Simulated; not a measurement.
# Tl2Au6Bi4, r2SCAN: a self-consistent calculation at fixed positions

Program: an electronic-structure code (development build), plane waves with its own PAW datasets. The cell is a known structure type with other elements put in, then strained and with its atoms displaced. It was generated, and needn't be a real material.

## Input

Lengths are in Å, energies in eV and positions fractional. Keys for the starting density, mixing and convergence are left out.

```yaml
crystal:
  lattice:
    - [5.145587, -0.17661, 0.072497]
    - [-0.210368, 6.862837, 0.038506]
    - [0.115856, 0.051662, 9.014285]
  atoms:
    - { symbol: Tl, position: [0.245264, 0.506026, 0.575675] }
    - { symbol: Tl, position: [0.760893, 0.506699, 0.428348] }
    - { symbol: Au, position: [0.248469, 0.202277, 0.786289] }
    - { symbol: Au, position: [0.248175, 0.794479, 0.777013] }
    - { symbol: Au, position: [0.744443, 0.785847, 0.216989] }
    - { symbol: Au, position: [0.74697, 0.210653, 0.219551] }
    - { symbol: Au, position: [0.996317, 0.004751, 0.997954] }
    - { symbol: Au, position: [0.498115, 0.008186, 0.99966] }
    - { symbol: Bi, position: [0.241921, 0.993485, 0.377351] }
    - { symbol: Bi, position: [0.748957, 0.997409, 0.624366] }
    - { symbol: Bi, position: [0.249387, 0.502321, 0.128772] }
    - { symbol: Bi, position: [0.755589, 0.49612, 0.866147] }
kpoints:
  mp_grid: { grid: [4, 3, 2], shift: [0.0, 0.5, 0.5] }
magnetization:
  spin_polarized: false
scf:
  occupations: { method: cold, width: 0.1953 }
  lower_state_search: "off"
hamiltonian:
  pseudopotentials: { kind: paw }
  xc: r2scan
basis:
  ecutwfc: 500
```

## Result

- Free energy: -151539.2216 eV per cell, -12628.2685 eV per atom (its zero depends on the PAW datasets)
- Energy extrapolated to zero smearing: -151539.2182 eV per cell
- Valence electrons: 200
- k-points at the start of the run: 12
- Spin: not polarised

Electrons near each atom are the smooth valence density's integral over a sphere (radii in Å: Tl 1.40, Au 1.40, Bi 1.40). The spheres may overlap, only waves up to 11 Å⁻¹ are summed, and the values aren't ionic charges.

| Atom | Electrons |
|---|---|
| Tl 1 | 11.36 |
| Tl 2 | 11.36 |
| Au 3 | 17.88 |
| Au 4 | 17.84 |
| Au 5 | 17.83 |
| Au 6 | 17.81 |
| Au 7 | 18.04 |
| Au 8 | 18.00 |
| Bi 9 | 12.65 |
| Bi 10 | 12.65 |
| Bi 11 | 12.61 |
| Bi 12 | 12.61 |

Long-wave Fourier components of the smooth valence density, as its integral over the cell times exp(-iG·r), in electrons:

| h k l | d, Å | Re | Im |
|---|---|---|---|
| 0 0 1 | 9.011 | 27.7 | 0.93 |
| 0 1 0 | 6.851 | 29.7 | 0.30 |
| 0 1 1 | 5.488 | 21.6 | -1.75 |
| 0 1 -1 | 5.421 | 20.9 | -4.70 |
| 1 0 0 | 5.136 | 1.44 | 0.17 |
| 1 0 1 | 4.516 | 35.8 | 0.85 |
| 0 0 2 | 4.506 | -15.4 | 0.06 |
| 1 0 -1 | 4.410 | -37.5 | -1.02 |
| 1 -1 0 | 4.245 | -1.58 | -1.48 |
| 1 1 0 | 3.987 | -0.27 | -1.12 |
| 1 -1 1 | 3.862 | 8.46 | -0.29 |
| 1 -1 -1 | 3.818 | -6.34 | 0.37 |
| 0 1 2 | 3.787 | 8.11 | 0.02 |
| 0 1 -2 | 3.743 | 4.17 | -2.52 |

This state isn't known to be the ground state.
